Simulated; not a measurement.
# O7AuNb2Li2, r2SCAN +U: a self-consistent calculation at fixed positions

Program: an electronic-structure code (development build), plane waves with its own PAW datasets. The cell is a known structure type with other elements put in, at an estimated volume. It was generated, and needn't be a real material.

## Input

Lengths are in Å, energies in eV and positions fractional. Keys for the starting density, mixing and convergence are left out.

```yaml
crystal:
  lattice:
    - [-2.72957983, 2.73318988, 0.0]
    - [2.72957983, 0.0, 8.78858277]
    - [2.72957983, 2.73318988, 0.0]
  atoms:
    - { symbol: O, position: [0.2855, 0.571, 0.7145] }
    - { symbol: O, position: [0.7145, 0.429, 0.2855] }
    - { symbol: Au, position: [0.0, 0.0, 0.0] }
    - { symbol: O, position: [0.5, 0.0, 0.5] }
    - { symbol: Nb, position: [0.38456, 0.76912, 0.61544] }
    - { symbol: Nb, position: [0.61544, 0.23088, 0.38456] }
    - { symbol: Li, position: [0.25, 0.5, 0.25] }
    - { symbol: Li, position: [0.75, 0.5, 0.75] }
    - { symbol: O, position: [0.1073, 0.2146, 0.3927] }
    - { symbol: O, position: [0.3927, 0.7854, 0.1073] }
    - { symbol: O, position: [0.8927, 0.7854, 0.6073] }
    - { symbol: O, position: [0.6073, 0.2146, 0.8927] }
kpoints:
  mp_grid: { grid: [5, 2, 5], shift: [0.0, 0.5, 0.0] }
magnetization:
  spin_polarized: false
scf:
  occupations: { method: fermi_dirac }
  lower_state_search: "off"
hamiltonian:
  pseudopotentials: { kind: paw }
  xc: r2scan
  hubbard:
    projectors: all-electron-ortho-atomic
    sites: [{ species: Nb, l: d, u_eff: 1.96 }]
basis:
  ecutwfc: 500
```

## Result

- Free energy: -26682.7763 eV per cell, -2223.5647 eV per atom (its zero depends on the PAW datasets)
- Energy extrapolated to zero smearing: -26682.6782 eV per cell
- Valence electrons: 93
- k-points at the start of the run: 15
- Spin: not polarised

Electrons near each atom are the smooth valence density's integral over a sphere (radii in Å: O 0.95, Au 1.40, Nb 1.40, Li 1.40). The spheres may overlap, only waves up to 11 Å⁻¹ are summed, and the values aren't ionic charges.

| Atom | Electrons |
|---|---|
| O 1 | 5.93 |
| O 2 | 5.93 |
| Au 3 | 17.44 |
| O 4 | 5.72 |
| Nb 5 | 12.73 |
| Nb 6 | 12.73 |
| Li 7 | 3.36 |
| Li 8 | 3.36 |
| O 9 | 5.84 |
| O 10 | 5.84 |
| O 11 | 5.84 |
| O 12 | 5.84 |

Eigenvalues of the Hubbard occupation matrices (for one spin):

- Nb 5 4d: 0.25 0.28 0.28 0.35 0.36
- Nb 6 4d: 0.25 0.28 0.28 0.35 0.36

Long-wave Fourier components of the smooth valence density, as its integral over the cell times exp(-iG·r), in electrons:

| h k l | d, Å | Re | Im |
|---|---|---|---|
| 0 1 0 | 8.789 | 15.6 | 0.00 |
| 0 2 0 | 4.394 | -5.37 | 0.00 |
| 1 0 0 | 3.773 | -5.66 | 0.00 |
| 1 -1 0 | 3.773 | -5.66 | 0.00 |
| 0 0 1 | 3.773 | -5.66 | 0.00 |
| 0 1 1 | 3.773 | -5.66 | 0.00 |
| 1 1 0 | 3.225 | 21.7 | 0.00 |
| 1 -2 0 | 3.225 | 21.7 | 0.00 |
| 0 1 -1 | 3.225 | 21.7 | 0.00 |
| 0 2 1 | 3.225 | 21.7 | 0.00 |
| 0 3 0 | 2.929 | -5.35 | 0.00 |
| 1 0 1 | 2.733 | 14.9 | 0.00 |
| 1 -1 -1 | 2.730 | 14.9 | 0.00 |
| 1 1 1 | 2.610 | 8.07 | 0.00 |

This state isn't known to be the ground state.
